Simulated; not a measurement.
# Mn2O2, LDA +U: a self-consistent calculation at fixed positions

Program: an electronic-structure code (development build), plane waves with its own PAW datasets. The cell is a known structure type with other elements put in, at an estimated volume. It was generated, and needn't be a real material.

## Input

Lengths are in Å, energies in eV and positions fractional. Keys for the starting density, mixing and convergence are left out.

```yaml
crystal:
  lattice:
    - [4.47591371, 2.23795686, 2.23795686]
    - [2.23795686, 4.47591371, 2.23795686]
    - [2.23795686, 2.23795686, 4.47591371]
  atoms:
    - { symbol: Mn, position: [0.0, 0.0, 0.0], spin: 5.0 }
    - { symbol: Mn, position: [0.5, 0.5, 0.5], spin: -5.0 }
    - { symbol: O, position: [0.25, 0.25, 0.25] }
    - { symbol: O, position: [0.75, 0.75, 0.75] }
kpoints:
  mp_grid: { grid: [7, 7, 7], shift: [0.5, 0.5, 0.5] }
magnetization:
  spin_polarized: true
scf:
  occupations: { method: fermi_dirac }
hamiltonian:
  pseudopotentials: { kind: paw }
  xc: lda
  hubbard:
    projectors: all-electron-ortho-atomic
    sites: [{ species: Mn, l: d, u_eff: 4.81 }]
basis:
  ecutwfc: 420
```

## Result

- Free energy: -8790.1336 eV per cell, -2197.5334 eV per atom (its zero depends on the PAW datasets)
- Energy extrapolated to zero smearing: -8790.1336 eV per cell
- Valence electrons: 42
- k-points at the start of the run: 44
- Spin: collinear
- Total spin moment of the cell: about 0.0 μB

Electrons near each atom are the smooth valence density's integral over a sphere (radii in Å: Mn 1.40, O 0.95). The spheres may overlap, only waves up to 11 Å⁻¹ are summed, and the values aren't ionic charges. The spin moments are the program's own, from other spheres that don't overlap.

| Atom | Electrons | Spin moment, μB |
|---|---|---|
| Mn 1 | 14.13 | 4.25 |
| Mn 2 | 14.13 | -4.25 |
| O 3 | 5.65 | 0.00 |
| O 4 | 5.65 | 0.00 |

Long-wave Fourier components of the smooth valence density, as its integral over the cell times exp(-iG·r), in electrons:

| h k l | d, Å | Re | Im |
|---|---|---|---|
| 2 2 2 | 2.584 | 10.7 | 0.00 |
| 0 1 1 | 2.584 | 10.7 | 0.00 |
| 1 0 1 | 2.584 | 10.7 | 0.00 |
| 1 1 0 | 2.584 | 10.7 | 0.00 |
| 1 1 2 | 2.238 | 23.8 | 0.00 |
| 1 2 1 | 2.238 | 23.8 | 0.00 |
| 2 1 1 | 2.238 | 23.8 | 0.00 |
| 3 2 3 | 1.583 | 15.4 | 0.00 |
| 3 3 2 | 1.583 | 15.4 | 0.00 |
| 2 3 3 | 1.583 | 15.4 | 0.00 |
| 0 1 -1 | 1.583 | 15.4 | 0.00 |
| 1 0 -1 | 1.583 | 15.4 | 0.00 |
| 1 -1 0 | 1.583 | 15.4 | 0.00 |
| 4 3 3 | 1.349 | 6.15 | 0.00 |

This state isn't known to be the ground state.
